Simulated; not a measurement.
# BaYb2NiO4, r2SCAN: a self-consistent calculation at fixed positions

Program: an electronic-structure code (development build), plane waves with its own PAW datasets. The cell is a crystal's, with a point defect. It was generated, and needn't be a real material.

## Input

Lengths are in Å, energies in eV and positions fractional. Keys for the starting density, mixing and convergence are left out.

```yaml
crystal:
  lattice:
    - [-0.037843, 5.788794, -0.073045]
    - [3.786221, -0.024833, -0.008556]
    - [1.886801, 2.952636, -5.574815]
  atoms:
    - { symbol: Ba, position: [0.493482, 0.49072, 0.992645] }
    - { symbol: Yb, position: [0.204254, 0.711962, 0.585016] }
    - { symbol: Yb, position: [0.81022, 0.288294, 0.38274] }
    - { symbol: Ni, position: [0.007915, 0.995982, 0.983574] }
    - { symbol: O, position: [0.394429, 0.153959, 0.695373] }
    - { symbol: O, position: [0.905336, 0.160109, 0.721481] }
    - { symbol: O, position: [0.082269, 0.91301, 0.297006] }
    - { symbol: O, position: [0.011468, 0.51012, 0.011223] }
kpoints:
  mp_grid: { grid: [4, 5, 3], shift: [0.5, 0.5, 0.0] }
magnetization:
  spin_polarized: false
scf:
  occupations: { method: gaussian, width: 0.0209 }
  lower_state_search: standard
hamiltonian:
  pseudopotentials: { kind: paw }
  xc: r2scan
basis:
  ecutwfc: 500
```

## Result

- Free energy: -41704.4180 eV per cell, -5213.0523 eV per atom (its zero depends on the PAW datasets)
- Energy extrapolated to zero smearing: -41704.4167 eV per cell
- Valence electrons: 100
- k-points at the start of the run: 30
- Spin: not polarised

Electrons near each atom are the smooth valence density's integral over a sphere (radii in Å: Ba 1.40, Yb 1.40, Ni 1.38, O 0.95). The spheres may overlap, only waves up to 11 Å⁻¹ are summed, and the values aren't ionic charges.

| Atom | Electrons |
|---|---|
| Ba 1 | 7.38 |
| Yb 2 | 22.14 |
| Yb 3 | 22.37 |
| Ni 4 | 18.20 |
| O 5 | 5.67 |
| O 6 | 5.66 |
| O 7 | 5.70 |
| O 8 | 5.85 |

Long-wave Fourier components of the smooth valence density, as its integral over the cell times exp(-iG·r), in electrons:

| h k l | d, Å | Re | Im |
|---|---|---|---|
| 0 0 1 | 5.533 | -9.27 | 3.69 |
| 1 0 1 | 5.182 | 24.1 | -2.68 |
| 1 0 0 | 5.075 | 33.5 | -5.04 |
| 0 1 1 | 3.587 | -0.91 | 3.29 |
| 0 1 0 | 3.577 | 6.39 | -5.36 |
| 1 -1 0 | 3.188 | -18.5 | -3.64 |
| 1 1 1 | 3.149 | -20.9 | -3.85 |
| 1 0 2 | 3.147 | -16.2 | 1.31 |
| 1 0 -1 | 3.075 | -11.4 | 6.84 |
| 2 0 1 | 2.893 | 39.8 | -0.63 |
| 1 -1 1 | 2.774 | 34.1 | 2.22 |
| 0 0 2 | 2.766 | 18.0 | 2.18 |
| 1 1 2 | 2.758 | 31.4 | 12.0 |
| 1 -1 -1 | 2.750 | 37.5 | -2.32 |

This state isn't known to be the ground state.
